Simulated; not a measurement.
# Ba2P2Ag2, PBE: a self-consistent calculation at fixed positions

Program: an electronic-structure code (development build), plane waves with its own PAW datasets. The cell is disordered. It was generated, and needn't be a real material.

## Input

Lengths are in Å, energies in eV and positions fractional. Keys for the starting density, mixing and convergence are left out.

```yaml
crystal:
  lattice:
    - [5.095927, -0.186419, -0.737591]
    - [0.026751, 6.131065, -1.091242]
    - [-0.163653, 0.748888, 5.543486]
  atoms:
    - { symbol: Ba, position: [0.873463, 0.583962, 0.254157] }
    - { symbol: Ba, position: [0.449773, 0.375009, 0.680241] }
    - { symbol: P, position: [0.090172, 0.184994, 0.011633] }
    - { symbol: P, position: [0.184635, 0.781367, 0.862542] }
    - { symbol: Ag, position: [0.923194, 0.055182, 0.551939] }
    - { symbol: Ag, position: [0.395695, 0.931828, 0.309214] }
kpoints:
  mp_grid: { grid: [4, 3, 3], shift: [0.0, 0.0, 0.5] }
magnetization:
  spin_polarized: false
scf:
  occupations: { method: fermi_dirac }
  lower_state_search: "off"
hamiltonian:
  pseudopotentials: { kind: paw }
  xc: pbe
basis:
  ecutwfc: 420
```

## Result

- Free energy: -28592.4412 eV per cell, -4765.4069 eV per atom (its zero depends on the PAW datasets)
- Energy extrapolated to zero smearing: -28592.4032 eV per cell
- Valence electrons: 68
- k-points at the start of the run: 19
- Spin: not polarised

Electrons near each atom are the smooth valence density's integral over a sphere (radii in Å: Ba 1.40, P 1.39, Ag 1.40). The spheres may overlap, only waves up to 11 Å⁻¹ are summed, and the values aren't ionic charges.

| Atom | Electrons |
|---|---|
| Ba 1 | 7.39 |
| Ba 2 | 7.40 |
| P 3 | 4.26 |
| P 4 | 4.24 |
| Ag 5 | 18.04 |
| Ag 6 | 18.02 |

Long-wave Fourier components of the smooth valence density, as the integral over the cell of the density times exp(-iG·r), in electrons:

| h k l | d, Å | Re | Im |
|---|---|---|---|
| 0 1 0 | 6.221 | 22.5 | 0.05 |
| 0 0 1 | 5.504 | -18.7 | -8.21 |
| 1 0 0 | 5.072 | 4.31 | -4.90 |
| 0 1 -1 | 4.215 | -26.7 | 10.1 |
| 1 0 -1 | 4.107 | 0.58 | -13.9 |
| 0 1 1 | 4.036 | -4.27 | -3.52 |
| 1 -1 0 | 3.958 | -1.31 | 0.58 |
| 1 1 0 | 3.905 | 7.28 | -9.91 |
| 1 1 -1 | 3.462 | 6.81 | -18.8 |
| 1 0 1 | 3.440 | -7.44 | 2.79 |
| 1 -1 -1 | 3.394 | 2.56 | -25.2 |
| 0 2 0 | 3.111 | 16.8 | 1.28 |
| 1 -1 1 | 3.059 | -11.3 | 10.2 |
| 1 1 1 | 2.965 | -24.3 | 15.1 |

This state isn't known to be the ground state.
